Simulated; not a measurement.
# La2Si4Ru4, PBE: a self-consistent calculation at fixed positions

Program: an electronic-structure code (development build), plane waves with its own PAW datasets. The cell is disordered. It was generated, and needn't be a real material.

## Input

Lengths are in Å, energies in eV and positions fractional. Keys for the starting density, mixing and convergence are left out.

```yaml
crystal:
  lattice:
    - [5.954008, -0.073527, -0.158181]
    - [-0.233507, 4.528661, 0.01532]
    - [0.764777, 0.138139, 6.636741]
  atoms:
    - { symbol: La, position: [0.656357, 0.374533, 0.802575] }
    - { symbol: La, position: [0.915533, 0.844897, 0.088975] }
    - { symbol: Si, position: [0.740789, 0.461646, 0.393788] }
    - { symbol: Si, position: [0.471579, 0.992521, 0.109227] }
    - { symbol: Si, position: [0.979315, 0.991478, 0.682598] }
    - { symbol: Si, position: [0.703809, 0.932663, 0.48411] }
    - { symbol: Ru, position: [0.120065, 0.640229, 0.448802] }
    - { symbol: Ru, position: [0.376227, 0.199258, 0.430818] }
    - { symbol: Ru, position: [0.157795, 0.358887, 0.881558] }
    - { symbol: Ru, position: [0.350368, 0.853788, 0.746005] }
kpoints:
  mp_grid: { grid: [3, 4, 3], shift: [0.0, 0.0, 0.5] }
magnetization:
  spin_polarized: false
scf:
  occupations: { method: fermi_dirac }
  lower_state_search: "off"
hamiltonian:
  pseudopotentials: { kind: paw }
  xc: pbe
basis:
  ecutwfc: 420
```

## Result

- Free energy: -38555.5068 eV per cell, -3855.5507 eV per atom (its zero depends on the PAW datasets)
- Energy extrapolated to zero smearing: -38555.3454 eV per cell
- Valence electrons: 102
- k-points at the start of the run: 19
- Spin: not polarised

Electrons near each atom are the smooth valence density's integral over a sphere (radii in Å: La 1.40, Si 1.40, Ru 1.40). The spheres may overlap, only waves up to 11 Å⁻¹ are summed, and the values aren't ionic charges.

| Atom | Electrons |
|---|---|
| La 1 | 8.58 |
| La 2 | 8.56 |
| Si 3 | 3.86 |
| Si 4 | 3.37 |
| Si 5 | 4.03 |
| Si 6 | 4.00 |
| Ru 7 | 15.20 |
| Ru 8 | 15.32 |
| Ru 9 | 15.18 |
| Ru 10 | 15.37 |

Long-wave Fourier components of the smooth valence density, as its integral over the cell times exp(-iG·r), in electrons:

| h k l | d, Å | Re | Im |
|---|---|---|---|
| 0 0 1 | 6.654 | -10.6 | 15.8 |
| 1 0 0 | 5.921 | 1.22 | -25.6 |
| 1 0 1 | 4.633 | 15.2 | 4.09 |
| 0 1 0 | 4.524 | -0.88 | -0.59 |
| 1 0 -1 | 4.240 | -1.94 | 13.5 |
| 0 1 1 | 3.784 | 1.22 | -4.20 |
| 1 -1 0 | 3.715 | -10.4 | -8.93 |
| 0 1 -1 | 3.700 | -1.15 | -2.04 |
| 1 1 0 | 3.486 | -12.0 | 10.4 |
| 0 0 2 | 3.327 | 4.79 | 22.2 |
| 1 -1 1 | 3.295 | 1.31 | 5.63 |
| 1 -1 -1 | 3.194 | 18.1 | 21.1 |
| 1 1 1 | 3.182 | 17.1 | -4.19 |
| 1 0 2 | 3.018 | 24.7 | -2.97 |

This state isn't known to be the ground state.
